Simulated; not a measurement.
# SrWF3, PBEsol +U with spin-orbit coupling: a self-consistent calculation at fixed positions

Program: an electronic-structure code (development build), plane waves with its own PAW datasets. The cell is a known structure type with other elements put in, then strained and with its atoms displaced. It was generated, and needn't be a real material.

## Input

Lengths are in Å, energies in eV and positions fractional. Keys for the starting density, mixing and convergence are left out.

```yaml
crystal:
  lattice:
    - [4.079731, 0.001938, -3.2e-05]
    - [0.001938, 4.076401, 0.001326]
    - [-3.2e-05, 0.001326, 4.075461]
  atoms:
    - { symbol: Sr, position: [0.982644, 0.989816, 0.975465] }
    - { symbol: W, position: [0.513239, 0.543191, 0.495989], spin: 1, spin_axis: [-0.90106, -0.00609, 0.43365] }
    - { symbol: F, position: [0.510531, 0.032619, 0.523136] }
    - { symbol: F, position: [0.023914, 0.462115, 0.486958] }
    - { symbol: F, position: [0.504113, 0.51573, 0.019847] }
kpoints:
  mp_grid: { grid: [5, 5, 5], shift: [0.5, 0.0, 0.0] }
magnetization:
  noncollinear: true
  spin_orbit: true
scf:
  occupations: { method: fermi_dirac, width: 0.015 }
hamiltonian:
  pseudopotentials: { kind: paw_fr }
  xc: pbesol
  hubbard:
    projectors: all-electron-ortho-atomic
    sites: [{ species: W, l: d, u: 2.54, j: 0.75 }]
basis:
  ecutwfc: 420
```

## Result

- Free energy: -16171.1284 eV per cell, -3234.2257 eV per atom (its zero depends on the PAW datasets)
- Energy extrapolated to zero smearing: -16171.1278 eV per cell
- Valence electrons: 45
- k-points at the start of the run: 125
- Spin: spinor wavefunctions
- Total spin moment of the cell: about (0.2, -0.5, 0.7) μB

Electrons near each atom are the smooth valence density's integral over a sphere (radii in Å: Sr 1.40, W 1.40, F 0.96). The spheres may overlap, only waves up to 11 Å⁻¹ are summed, and the values aren't ionic charges. The spin moments are the program's own, under a smooth weight round each atom that overlaps its neighbours', so an atom can show some of a neighbour's spin and they needn't add up to the total.

| Atom | Electrons | Spin moment (x, y, z), μB |
|---|---|---|
| Sr 1 | 8.06 | 0.00, 0.00, 0.01 |
| W 2 | 13.09 | 0.13, -0.29, 0.39 |
| F 3 | 6.80 | 0.04, -0.02, 0.13 |
| F 4 | 6.78 | 0.02, -0.05, 0.05 |
| F 5 | 6.80 | 0.03, -0.13, 0.09 |

Eigenvalues of the Hubbard occupation matrices (spin and orbital together):

- W 2 5d: 0.11 0.18 0.18 0.19 0.19 0.47 0.90 0.93 0.95 0.96

Long-wave Fourier components of the smooth valence density, as its integral over the cell times exp(-iG·r), in electrons:

| h k l | d, Å | Re | Im |
|---|---|---|---|
| 1 0 0 | 4.080 | -9.62 | 1.17 |
| 0 1 0 | 4.076 | -9.18 | 1.02 |
| 0 0 1 | 4.075 | -9.70 | 0.37 |
| 1 1 0 | 2.885 | 5.89 | -1.44 |
| 1 0 -1 | 2.883 | 6.32 | 0.14 |
| 1 0 1 | 2.883 | 6.00 | 0.77 |
| 0 1 1 | 2.883 | 6.06 | 3.84 |
| 1 -1 0 | 2.882 | 6.55 | 3.20 |
| 0 1 -1 | 2.881 | 5.85 | -1.50 |
| 1 1 1 | 2.355 | 11.2 | 0.56 |
| 1 1 -1 | 2.354 | 12.1 | 1.54 |
| 1 -1 -1 | 2.354 | 11.0 | -1.12 |
| 1 -1 1 | 2.353 | 11.6 | -2.18 |
| 2 0 0 | 2.040 | 18.2 | -2.10 |

This state isn't known to be the ground state.
